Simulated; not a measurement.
# CoN6C6H3, PBEsol +U: a self-consistent calculation at fixed positions

Program: an electronic-structure code (development build), plane waves with its own PAW datasets. The cell is strained, with displaced atoms. It was generated, and needn't be a real material.

## Input

Lengths are in Å, energies in eV and positions fractional. Keys for the starting density, mixing and convergence are left out.

```yaml
crystal:
  lattice:
    - [6.196662, -0.076449, -0.001837]
    - [-3.164538, 5.475444, 0.01997]
    - [-0.001638, 0.019621, 5.651149]
  atoms:
    - { symbol: Co, position: [0.986086, 0.000221, 0.99337] }
    - { symbol: "N", position: [0.348259, 0.984391, 0.33503] }
    - { symbol: "N", position: [0.988394, 0.368395, 0.329995] }
    - { symbol: "N", position: [0.622672, 0.629661, 0.314841] }
    - { symbol: "N", position: [0.995936, 0.61127, 0.693684] }
    - { symbol: "N", position: [0.62311, 0.002782, 0.700168] }
    - { symbol: "N", position: [0.376304, 0.371734, 0.681004] }
    - { symbol: C, position: [0.26567, 0.020024, 0.195809] }
    - { symbol: C, position: [0.995181, 0.21301, 0.212564] }
    - { symbol: C, position: [0.765734, 0.76143, 0.206979] }
    - { symbol: C, position: [0.007883, 0.766962, 0.799979] }
    - { symbol: C, position: [0.74905, 0.985031, 0.802946] }
    - { symbol: C, position: [0.216864, 0.223857, 0.797931] }
    - { symbol: H, position: [0.508937, 0.996507, 0.49196] }
    - { symbol: H, position: [0.999661, 0.497112, 0.514807] }
    - { symbol: H, position: [0.500915, 0.501665, 0.502996] }
kpoints:
  mp_grid: { grid: [4, 4, 3], shift: [0.5, 0.5, 0.5] }
magnetization:
  spin_polarized: false
scf:
  occupations: { method: fermi_dirac }
  lower_state_search: "off"
hamiltonian:
  pseudopotentials: { kind: paw }
  xc: pbesol
  hubbard: { projectors: atomic, sites: [{ species: Co, l: d, u_eff: 4.03 }] }
basis:
  ecutwfc: 420
```

## Result

- Free energy: -8878.9159 eV per cell, -554.9322 eV per atom (its zero depends on the PAW datasets)
- Energy extrapolated to zero smearing: -8878.9159 eV per cell
- Valence electrons: 74
- k-points at the start of the run: 24
- Spin: not polarised

Electrons near each atom are the smooth valence density's integral over a sphere (radii in Å: Co 1.39, N 1.02, C 1.06, H 0.66). The spheres may overlap, only waves up to 11 Å⁻¹ are summed, and the values aren't ionic charges.

| Atom | Electrons |
|---|---|
| Co 1 | 18.75 |
| N 2 | 5.74 |
| N 3 | 5.27 |
| N 4 | 5.69 |
| N 5 | 5.49 |
| N 6 | 5.74 |
| N 7 | 5.41 |
| C 8 | 5.14 |
| C 9 | 4.49 |
| C 10 | 5.15 |
| C 11 | 4.74 |
| C 12 | 5.31 |
| C 13 | 4.73 |
| H 14 | 0.63 |
| H 15 | 0.70 |
| H 16 | 0.69 |

Eigenvalues of the Hubbard occupation matrices (for one spin):

- Co 1 3d: 0.69 0.71 0.95 0.95 0.96

Long-wave Fourier components of the smooth valence density, as the integral over the cell of the density times exp(-iG·r), in electrons:

| h k l | d, Å | Re | Im |
|---|---|---|---|
| 0 0 1 | 5.651 | 8.05 | 1.26 |
| 1 -1 0 | 5.440 | 18.5 | 1.31 |
| 0 1 0 | 5.436 | 19.3 | -0.04 |
| 1 0 0 | 5.327 | 18.4 | 1.32 |
| 0 1 1 | 3.931 | 18.6 | 0.85 |
| 1 -1 -1 | 3.927 | 18.3 | 1.77 |
| 1 -1 1 | 3.912 | 17.6 | 0.71 |
| 0 1 -1 | 3.904 | 18.1 | 0.17 |
| 1 0 1 | 3.882 | 17.3 | 2.48 |
| 1 0 -1 | 3.870 | 17.4 | 1.11 |
| 1 -2 0 | 3.162 | -0.23 | 1.58 |
| 2 -1 0 | 3.098 | -2.29 | 2.27 |
| 1 1 0 | 3.095 | -1.07 | -0.32 |
| 0 0 2 | 2.825 | -9.38 | 2.75 |

This state isn't known to be the ground state. Spin polarisation was switched off, and a magnetic state may lie much lower.
